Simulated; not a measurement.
# S4In2Zn, PBE: a self-consistent calculation at fixed positions

Program: an electronic-structure code (development build), plane waves with its own PAW datasets. The cell is a known structure type with other elements put in, then strained and with its atoms displaced. It was generated, and needn't be a real material.

## Input

Lengths are in Å, energies in eV and positions fractional. Keys for the starting density, mixing and convergence are left out.

```yaml
crystal:
  lattice:
    - [0.012676, 5.436347, -0.087212]
    - [5.522399, 0.012676, -0.100485]
    - [2.868005, 2.811708, -5.428431]
  atoms:
    - { symbol: S, position: [0.356159, 0.375077, 0.702502] }
    - { symbol: S, position: [0.602818, 0.07457, 0.308803] }
    - { symbol: S, position: [0.949461, 0.865704, 0.722464] }
    - { symbol: S, position: [0.169915, 0.691675, 0.240061] }
    - { symbol: In, position: [0.755831, 0.252121, 0.475845] }
    - { symbol: Zn, position: [0.990531, 0.002175, 0.012278] }
    - { symbol: In, position: [0.504182, 0.526, 0.971511] }
kpoints:
  mp_grid: { grid: [4, 4, 4], shift: [0.5, 0.5, 0.5] }
magnetization:
  spin_polarized: false
scf:
  occupations: { method: fermi_dirac }
  lower_state_search: "off"
hamiltonian:
  pseudopotentials: { kind: paw }
  xc: pbe
basis:
  ecutwfc: 420
```

## Result

- Free energy: -18125.9269 eV per cell, -2589.4181 eV per atom (its zero depends on the PAW datasets)
- Energy extrapolated to zero smearing: -18125.9269 eV per cell
- Valence electrons: 62
- k-points at the start of the run: 32
- Spin: not polarised

Electrons near each atom are the smooth valence density's integral over a sphere (radii in Å: S 1.32, In 1.40, Zn 1.40). The spheres may overlap, only waves up to 11 Å⁻¹ are summed, and the values aren't ionic charges.

| Atom | Electrons |
|---|---|
| S 1 | 5.37 |
| S 2 | 5.46 |
| S 3 | 5.30 |
| S 4 | 5.32 |
| In 5 | 11.74 |
| Zn 6 | 11.45 |
| In 7 | 11.41 |

Long-wave Fourier components of the smooth valence density, as its integral over the cell times exp(-iG·r), in electrons:

| h k l | d, Å | Re | Im |
|---|---|---|---|
| 0 0 1 | 5.330 | 6.76 | -0.45 |
| 0 1 1 | 4.977 | -0.51 | 8.17 |
| 1 0 1 | 4.906 | 3.43 | -9.53 |
| 0 1 0 | 4.829 | 2.24 | -6.25 |
| 1 0 0 | 4.779 | 0.52 | 7.63 |
| 1 1 1 | 3.880 | 9.10 | -3.88 |
| 1 -1 0 | 3.865 | 8.83 | 0.88 |
| 1 1 2 | 3.212 | 23.5 | -8.27 |
| 1 -1 -1 | 3.133 | 22.4 | -11.1 |
| 1 -1 1 | 3.125 | 24.5 | 13.8 |
| 1 1 0 | 3.066 | 25.0 | 8.47 |
| 0 1 2 | 3.039 | 2.93 | -9.70 |
| 1 0 2 | 3.019 | -3.70 | 4.46 |
| 0 1 -1 | 2.939 | 0.84 | 12.3 |

This state isn't known to be the ground state.
